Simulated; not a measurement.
# Fe5Y, PBE with spin-orbit coupling: a self-consistent calculation at fixed positions

Program: an electronic-structure code (development build), plane waves with its own PAW datasets. The cell matches entry 1522576 of the Crystallography Open Database, at 0.991 times its volume per atom.

## Input

Lengths are in Å, energies in eV and positions fractional. Keys for the starting density, mixing and convergence are left out.

```yaml
crystal:
  lattice:
    - [4.85494264, 0.0, 0.0]
    - [-2.42747132, 4.20449996, 0.0]
    - [0.0, 0.0, 4.04744705]
  atoms:
    - { symbol: Fe, position: [0.5, 0.0, 0.5], spin: 4, spin_axis: [1.0, 0.0, 0.0] }
    - { symbol: Fe, position: [0.5, 0.5, 0.5], spin: 4, spin_axis: [1.0, 0.0, 0.0] }
    - { symbol: Fe, position: [0.0, 0.5, 0.5], spin: 4, spin_axis: [1.0, 0.0, 0.0] }
    - { symbol: "Y", position: [0.0, 0.0, 0.0] }
    - { symbol: Fe, position: [0.3333, 0.6667, 0.0], spin: 4, spin_axis: [1.0, 0.0, 0.0] }
    - { symbol: Fe, position: [0.6666, 0.3333, 0.0], spin: 4, spin_axis: [1.0, 0.0, 0.0] }
kpoints:
  mp_grid: { grid: [4, 4, 5], shift: [0.0, 0.0, 0.5] }
magnetization:
  noncollinear: true
  spin_orbit: true
scf:
  occupations: { method: fermi_dirac, width: 0.0634 }
hamiltonian:
  pseudopotentials: { kind: paw_fr }
  xc: pbe
basis:
  ecutwfc: 420
```

## Result

- Free energy: -26253.0061 eV per cell, -4375.5010 eV per atom (its zero depends on the PAW datasets)
- Energy extrapolated to zero smearing: -26252.9684 eV per cell
- Valence electrons: 91
- k-points at the start of the run: 27
- Spin: spinor wavefunctions
- Total spin moment of the cell: about (9.5, 0.0, 0.0) μB

Electrons near each atom are the smooth valence density's integral over a sphere (radii in Å: Fe 1.40, Y 1.40). The spheres may overlap, only waves up to 11 Å⁻¹ are summed, and the values aren't ionic charges. The spin moments are the program's own, under a smooth weight round each atom that overlaps its neighbours', so an atom can show some of a neighbour's spin and they needn't add up to the total.

| Atom | Electrons | Spin moment (x, y, z), μB |
|---|---|---|
| Fe 1 | 16.05 | 1.90, 0.00, 0.00 |
| Fe 2 | 16.05 | 1.90, 0.00, 0.00 |
| Fe 3 | 16.05 | 1.90, 0.00, 0.00 |
| Y 4 | 9.06 | -0.13, 0.00, 0.00 |
| Fe 5 | 16.01 | 1.97, 0.00, 0.00 |
| Fe 6 | 16.01 | 1.97, 0.00, 0.00 |

Long-wave Fourier components of the smooth valence density, as its integral over the cell times exp(-iG·r), in electrons:

| h k l | d, Å | Re | Im |
|---|---|---|---|
| 1 0 0 | 4.205 | -19.4 | 0.00 |
| 1 -1 0 | 4.205 | -19.4 | 0.00 |
| 0 1 0 | 4.205 | -19.4 | 0.00 |
| 0 0 1 | 4.047 | -6.07 | 0.00 |
| 1 0 1 | 2.916 | 5.10 | 0.00 |
| 1 0 -1 | 2.916 | 5.10 | 0.00 |
| 1 -1 1 | 2.916 | 5.10 | 0.00 |
| 1 -1 -1 | 2.916 | 5.10 | 0.00 |
| 0 1 1 | 2.916 | 5.10 | 0.00 |
| 0 1 -1 | 2.916 | 5.10 | 0.00 |
| 2 -1 0 | 2.428 | 13.9 | 0.01 |
| 1 1 0 | 2.428 | 13.9 | 0.01 |
| 1 -2 0 | 2.428 | 13.9 | 0.01 |
| 2 0 0 | 2.102 | 20.6 | -0.01 |

This state isn't known to be the ground state.
